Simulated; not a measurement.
# Sr2Cu3Se2O, PBEsol: a self-consistent calculation at fixed positions

Program: an electronic-structure code (development build), plane waves with its own PAW datasets. The cell is a crystal's, with a point defect. It was generated, and needn't be a real material.

## Input

Lengths are in Å, energies in eV and positions fractional. Keys for the starting density, mixing and convergence are left out.

```yaml
crystal:
  lattice:
    - [0.034496, 3.99232, 0.00359]
    - [4.088563, 0.034496, 0.016226]
    - [2.023825, 2.005066, -9.44828]
  atoms:
    - { symbol: Sr, position: [0.588974, 0.587936, 0.809069] }
    - { symbol: Sr, position: [0.408204, 0.424767, 0.183961] }
    - { symbol: Cu, position: [0.019626, 0.006826, 0.9994] }
    - { symbol: Se, position: [0.173724, 0.172657, 0.656531] }
    - { symbol: Se, position: [0.822178, 0.827099, 0.345227] }
    - { symbol: Cu, position: [0.224332, 0.745729, 0.499695] }
    - { symbol: Cu, position: [0.74573, 0.265123, 0.501981] }
    - { symbol: O, position: [0.005331, 0.520014, 0.004839] }
kpoints:
  mp_grid: { grid: [5, 5, 2], shift: [0.5, 0.5, 0.5] }
magnetization:
  spin_polarized: false
scf:
  occupations: { method: gaussian, width: 0.1097 }
  lower_state_search: "off"
hamiltonian:
  pseudopotentials: { kind: paw }
  xc: pbesol
basis:
  ecutwfc: 420
```

## Result

- Free energy: -38165.4944 eV per cell, -4770.6868 eV per atom (its zero depends on the PAW datasets)
- Energy extrapolated to zero smearing: -38165.4918 eV per cell
- Valence electrons: 115
- k-points at the start of the run: 25
- Spin: not polarised

Electrons near each atom are the smooth valence density's integral over a sphere (radii in Å: Sr 1.40, Cu 1.40, Se 1.40, O 0.95). The spheres may overlap, only waves up to 11 Å⁻¹ are summed, and the values aren't ionic charges.

| Atom | Electrons |
|---|---|
| Sr 1 | 8.05 |
| Sr 2 | 8.06 |
| Cu 3 | 18.45 |
| Se 4 | 15.17 |
| Se 5 | 15.17 |
| Cu 6 | 18.56 |
| Cu 7 | 18.56 |
| O 8 | 5.57 |

Long-wave Fourier components of the smooth valence density, as its integral over the cell times exp(-iG·r), in electrons:

| h k l | d, Å | Re | Im |
|---|---|---|---|
| 0 0 1 | 9.458 | -22.7 | 0.32 |
| 0 0 2 | 4.729 | 36.2 | -0.88 |
| 0 1 0 | 4.002 | 10.3 | 0.45 |
| 0 1 1 | 3.989 | 15.8 | 0.20 |
| 1 0 0 | 3.907 | 24.3 | -1.90 |
| 1 0 1 | 3.905 | 21.1 | -2.68 |
| 0 1 -1 | 3.443 | -9.99 | -0.56 |
| 0 1 2 | 3.418 | -12.3 | 0.72 |
| 1 0 -1 | 3.375 | -3.30 | -2.60 |
| 1 0 2 | 3.370 | 1.35 | -1.93 |
| 0 0 3 | 3.153 | 2.70 | -0.74 |
| 1 1 1 | 2.881 | 11.4 | -2.96 |
| 1 -1 0 | 2.832 | 11.1 | -4.52 |
| 0 1 -2 | 2.788 | 29.9 | -0.94 |

This state isn't known to be the ground state.
